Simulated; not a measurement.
# Ba2Au2, PBEsol: a self-consistent calculation at fixed positions

Program: an electronic-structure code (development build), plane waves with its own PAW datasets. The cell is a known structure type with other elements put in, then strained and with its atoms displaced. It was generated, and needn't be a real material.

## Input

Lengths are in Å, energies in eV and positions fractional. Keys for the starting density, mixing and convergence are left out.

```yaml
crystal:
  lattice:
    - [4.98702, -0.074897, -0.055136]
    - [-0.074897, 5.194575, 0.028463]
    - [-0.044996, 0.023229, 4.186001]
  atoms:
    - { symbol: Ba, position: [0.99225, 0.549275, 0.490903] }
    - { symbol: Ba, position: [0.472961, 0.989332, 0.455482] }
    - { symbol: Au, position: [0.04992, 0.993198, 0.956919] }
    - { symbol: Au, position: [0.493779, 0.519816, 0.003893] }
kpoints:
  mp_grid: { grid: [4, 4, 4], shift: [0.0, 0.5, 0.5] }
magnetization:
  spin_polarized: false
scf:
  occupations: { method: fermi_dirac, width: 0.0156 }
  lower_state_search: "off"
hamiltonian:
  pseudopotentials: { kind: paw }
  xc: pbesol
basis:
  ecutwfc: 420
```

## Result

- Free energy: -37741.2684 eV per cell, -9435.3171 eV per atom (its zero depends on the PAW datasets)
- Energy extrapolated to zero smearing: -37741.2671 eV per cell
- Valence electrons: 58
- k-points at the start of the run: 32
- Spin: not polarised

Electrons near each atom are the smooth valence density's integral over a sphere (radii in Å: Ba 1.40, Au 1.40). The spheres may overlap, only waves up to 11 Å⁻¹ are summed, and the values aren't ionic charges.

| Atom | Electrons |
|---|---|
| Ba 1 | 7.47 |
| Ba 2 | 7.49 |
| Au 3 | 17.90 |
| Au 4 | 17.86 |

Long-wave Fourier components of the smooth valence density, as its integral over the cell times exp(-iG·r), in electrons:

| h k l | d, Å | Re | Im |
|---|---|---|---|
| 0 1 0 | 5.193 | 0.41 | 5.20 |
| 1 0 0 | 4.985 | -0.69 | -6.30 |
| 0 0 1 | 4.185 | 18.2 | 1.74 |
| 1 -1 0 | 3.650 | 17.3 | -4.66 |
| 1 1 0 | 3.545 | 17.6 | -4.63 |
| 0 1 1 | 3.275 | -0.36 | 3.44 |
| 0 1 -1 | 3.242 | -0.43 | -2.17 |
| 1 0 -1 | 3.240 | -2.08 | -8.08 |
| 1 0 1 | 3.172 | -0.35 | 0.56 |
| 1 -1 -1 | 2.783 | 25.2 | -4.02 |
| 1 -1 1 | 2.720 | 26.2 | 2.68 |
| 1 1 -1 | 2.716 | 25.1 | -7.11 |
| 1 1 1 | 2.694 | 26.0 | -0.39 |
| 0 2 0 | 2.596 | 24.4 | -2.73 |

This state isn't known to be the ground state.
